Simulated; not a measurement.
# Pd3Tl3Ce3, PBE +U: a self-consistent calculation at fixed positions

Program: an electronic-structure code (development build), plane waves with its own PAW datasets. The cell matches entry 1524360 of the Crystallography Open Database, at 1.017 times its volume per atom.

## Input

Lengths are in Å, energies in eV and positions fractional. Keys for the starting density, mixing and convergence are left out.

```yaml
crystal:
  lattice:
    - [7.88503392, 0.0, 0.0]
    - [-3.94251696, 6.82864052, 0.0]
    - [0.0, 0.0, 3.98576396]
  atoms:
    - { symbol: Pd, position: [0.0, 0.0, 0.5], spin: 1.0 }
    - { symbol: Tl, position: [0.245, 0.0, 0.0] }
    - { symbol: Tl, position: [0.755, 0.755, 0.0] }
    - { symbol: Tl, position: [0.0, 0.245, 0.0] }
    - { symbol: Pd, position: [0.3333, 0.6667, 0.0], spin: 1.0 }
    - { symbol: Pd, position: [0.6667, 0.3333, 0.0], spin: 1.0 }
    - { symbol: Ce, position: [0.585, 0.0, 0.5], spin: 1.0 }
    - { symbol: Ce, position: [0.415, 0.415, 0.5], spin: 1.0 }
    - { symbol: Ce, position: [0.0, 0.585, 0.5], spin: 1.0 }
kpoints:
  mp_grid: { grid: [3, 3, 5], shift: [0.0, 0.0, 0.5] }
magnetization:
  spin_polarized: true
scf:
  occupations: { method: fermi_dirac }
hamiltonian:
  pseudopotentials: { kind: paw }
  xc: pbe
  hubbard:
    projectors: all-electron-ortho-atomic
    sites:
      - { species: Ce, l: f, u_eff: 7.11 }
      - { species: Pd, l: d, u_eff: 1.45 }
basis:
  ecutwfc: 420
```

## Result

- Free energy: -74979.6580 eV per cell, -8331.0731 eV per atom (its zero depends on the PAW datasets)
- Energy extrapolated to zero smearing: -74979.5679 eV per cell
- Valence electrons: 129
- k-points at the start of the run: 12
- Spin: collinear
- Total spin moment of the cell: about 3.2 μB

Electrons near each atom are the smooth valence density's integral over a sphere (radii in Å: Pd 1.40, Tl 1.40, Ce 1.40). The spheres may overlap, only waves up to 11 Å⁻¹ are summed, and the values aren't ionic charges. The spin moments are the program's own, from other spheres that don't overlap.

| Atom | Electrons | Spin moment, μB |
|---|---|---|
| Pd 1 | 17.43 | 0.00 |
| Tl 2 | 11.43 | 0.00 |
| Tl 3 | 11.43 | 0.00 |
| Tl 4 | 11.43 | 0.00 |
| Pd 5 | 17.34 | -0.01 |
| Pd 6 | 17.34 | -0.01 |
| Ce 7 | 9.29 | 1.01 |
| Ce 8 | 9.29 | 1.01 |
| Ce 9 | 9.29 | 1.01 |

Long-wave Fourier components of the smooth valence density, as its integral over the cell times exp(-iG·r), in electrons:

| h k l | d, Å | Re | Im |
|---|---|---|---|
| 0 1 0 | 6.829 | 5.04 | 0.00 |
| 1 0 0 | 6.829 | 5.04 | 0.00 |
| 1 -1 0 | 6.829 | 5.03 | 0.00 |
| 0 0 1 | 3.986 | 20.7 | 0.00 |
| 1 1 0 | 3.942 | 25.3 | -4.61 |
| 2 -1 0 | 3.942 | 25.3 | 4.61 |
| 1 -2 0 | 3.942 | 25.3 | -4.61 |
| 0 1 1 | 3.442 | -13.4 | 0.00 |
| 0 1 -1 | 3.442 | -13.4 | 0.00 |
| 1 0 1 | 3.442 | -13.4 | 0.00 |
| 1 0 -1 | 3.442 | -13.4 | 0.00 |
| 1 -1 1 | 3.442 | -13.4 | 0.00 |
| 1 -1 -1 | 3.442 | -13.4 | 0.00 |
| 0 2 0 | 3.414 | 3.00 | 0.00 |

This state isn't known to be the ground state. An open f shell has many self-consistent states, and a run often ends in a higher one.
